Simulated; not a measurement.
# Ti2Ge2Sm2, a composed functional: a self-consistent calculation at fixed positions

Program: an electronic-structure code (development build), plane waves with its own PAW datasets. The cell is strained, with displaced atoms. It was generated, and needn't be a real material.

## Input

Lengths are in Å, energies in eV and positions fractional. Keys for the starting density, mixing and convergence are left out.

```yaml
crystal:
  lattice:
    - [0.019189, 4.152436, -0.044553]
    - [3.981324, 0.019189, -0.049396]
    - [2.094121, 2.170472, -7.884253]
  atoms:
    - { symbol: Ti, position: [0.508365, 0.997907, 0.000662] }
    - { symbol: Ti, position: [0.059935, 0.510466, 0.049295] }
    - { symbol: Ge, position: [0.113304, 0.092335, 0.747768] }
    - { symbol: Ge, position: [0.850143, 0.849028, 0.28114] }
    - { symbol: Sm, position: [0.306134, 0.408417, 0.341061] }
    - { symbol: Sm, position: [0.673008, 0.699112, 0.665645] }
kpoints:
  mp_grid: { grid: [5, 5, 3], shift: [0.5, 0.0, 0.0] }
magnetization:
  spin_polarized: false
scf:
  occupations: { method: fermi_dirac }
  lower_state_search: "off"
hamiltonian:
  pseudopotentials: { kind: paw }
  xc: { exchange: { rpw86: 0.11, pbe: 0.89 }, correlation: pbesol }
basis:
  ecutwfc: 420
```

## Result

- Free energy: -30139.8519 eV per cell, -5023.3086 eV per atom (its zero depends on the PAW datasets)
- Energy extrapolated to zero smearing: -30139.0874 eV per cell
- Valence electrons: 84
- k-points at the start of the run: 38
- Spin: not polarised

Electrons near each atom are the smooth valence density's integral over a sphere (radii in Å: Ti 1.40, Ge 1.40, Sm 1.40). The spheres may overlap, only waves up to 11 Å⁻¹ are summed, and the values aren't ionic charges.

| Atom | Electrons |
|---|---|
| Ti 1 | 10.84 |
| Ti 2 | 10.93 |
| Ge 3 | 13.10 |
| Ge 4 | 13.26 |
| Sm 5 | 13.93 |
| Sm 6 | 13.80 |

Long-wave Fourier components of the smooth valence density, as its integral over the cell times exp(-iG·r), in electrons:

| h k l | d, Å | Re | Im |
|---|---|---|---|
| 0 0 1 | 7.834 | 3.76 | -2.85 |
| 1 0 1 | 4.035 | 0.32 | -5.36 |
| 1 0 0 | 3.992 | 5.54 | -1.68 |
| 0 0 2 | 3.917 | -15.4 | -0.81 |
| 0 1 1 | 3.880 | 6.95 | 7.32 |
| 0 1 0 | 3.836 | 3.30 | 8.02 |
| 1 0 2 | 3.284 | -1.54 | -4.54 |
| 1 0 -1 | 3.217 | 2.29 | -1.89 |
| 0 1 2 | 3.203 | 1.33 | -1.83 |
| 0 1 -1 | 3.129 | 2.49 | -11.5 |
| 1 1 1 | 2.886 | 22.3 | 4.29 |
| 1 -1 0 | 2.860 | 19.9 | 7.55 |
| 1 1 2 | 2.737 | -21.9 | 8.49 |
| 1 -1 -1 | 2.689 | -26.3 | -4.11 |

This state isn't known to be the ground state.
